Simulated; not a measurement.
# Rh3BLu, revPBE with spin-orbit coupling: a self-consistent calculation at fixed positions

Program: an electronic-structure code (development build), plane waves with its own PAW datasets. The cell matches entry 1511230 of the Crystallography Open Database, at 1.032 times its volume per atom.

## Input

Lengths are in Å, energies in eV and positions fractional. Keys for the starting density, mixing and convergence are left out.

```yaml
crystal:
  lattice:
    - [4.18140623, 0.0, 0.0]
    - [0.0, 4.18140623, 0.0]
    - [0.0, 0.0, 4.18140623]
  atoms:
    - { symbol: Rh, position: [0.0, 0.5, 0.5], spin: 1, spin_axis: [1.0, 0.0, 0.0] }
    - { symbol: Rh, position: [0.5, 0.0, 0.5], spin: 1, spin_axis: [1.0, 0.0, 0.0] }
    - { symbol: Rh, position: [0.5, 0.5, 0.0], spin: 1, spin_axis: [1.0, 0.0, 0.0] }
    - { symbol: B, position: [0.5, 0.5, 0.5] }
    - { symbol: Lu, position: [0.0, 0.0, 0.0] }
kpoints:
  mp_grid: { grid: [4, 4, 4], shift: [0.0, 0.0, 0.0] }
magnetization:
  noncollinear: true
  spin_orbit: true
scf:
  occupations: { method: fermi_dirac, width: 0.0123 }
hamiltonian:
  pseudopotentials: { kind: paw_fr }
  xc: revpbe
basis:
  ecutwfc: 420
```

## Result

- Free energy: -34149.0503 eV per cell, -6829.8101 eV per atom (its zero depends on the PAW datasets)
- Energy extrapolated to zero smearing: -34149.0492 eV per cell
- Valence electrons: 79
- k-points at the start of the run: 18
- Spin: spinor wavefunctions
- Total spin moment of the cell: about (0.1, 0.0, 0.0) μB

Electrons near each atom are the smooth valence density's integral over a sphere (radii in Å: Rh 1.40, B 1.15, Lu 1.40). The spheres may overlap, only waves up to 11 Å⁻¹ are summed, and the values aren't ionic charges. The spin moments are the program's own, under a smooth weight round each atom that overlaps its neighbours', so an atom can show some of a neighbour's spin and they needn't add up to the total.

| Atom | Electrons | Spin moment (x, y, z), μB |
|---|---|---|
| Rh 1 | 16.47 | 0.02, 0.00, 0.00 |
| Rh 2 | 16.47 | 0.02, 0.00, 0.00 |
| Rh 3 | 16.47 | 0.02, 0.00, 0.00 |
| B 4 | 3.46 | 0.00, 0.00, 0.00 |
| Lu 5 | 22.96 | 0.00, 0.00, 0.00 |

Long-wave Fourier components of the smooth valence density, as its integral over the cell times exp(-iG·r), in electrons:

| h k l | d, Å | Re | Im |
|---|---|---|---|
| 0 0 1 | 4.181 | 4.88 | 0.00 |
| 0 1 0 | 4.181 | 4.88 | 0.00 |
| 1 0 0 | 4.181 | 4.88 | 0.00 |
| 0 1 1 | 2.957 | 7.74 | 0.00 |
| 0 1 -1 | 2.957 | 7.74 | 0.00 |
| 1 0 1 | 2.957 | 7.74 | 0.00 |
| 1 0 -1 | 2.957 | 7.74 | 0.00 |
| 1 1 0 | 2.957 | 7.74 | 0.00 |
| 1 -1 0 | 2.957 | 7.74 | 0.00 |
| 1 1 1 | 2.414 | 39.7 | 0.00 |
| 1 1 -1 | 2.414 | 39.7 | 0.00 |
| 1 -1 1 | 2.414 | 39.7 | 0.00 |
| 1 -1 -1 | 2.414 | 39.7 | 0.00 |
| 0 0 2 | 2.091 | 35.0 | 0.00 |

This state isn't known to be the ground state.
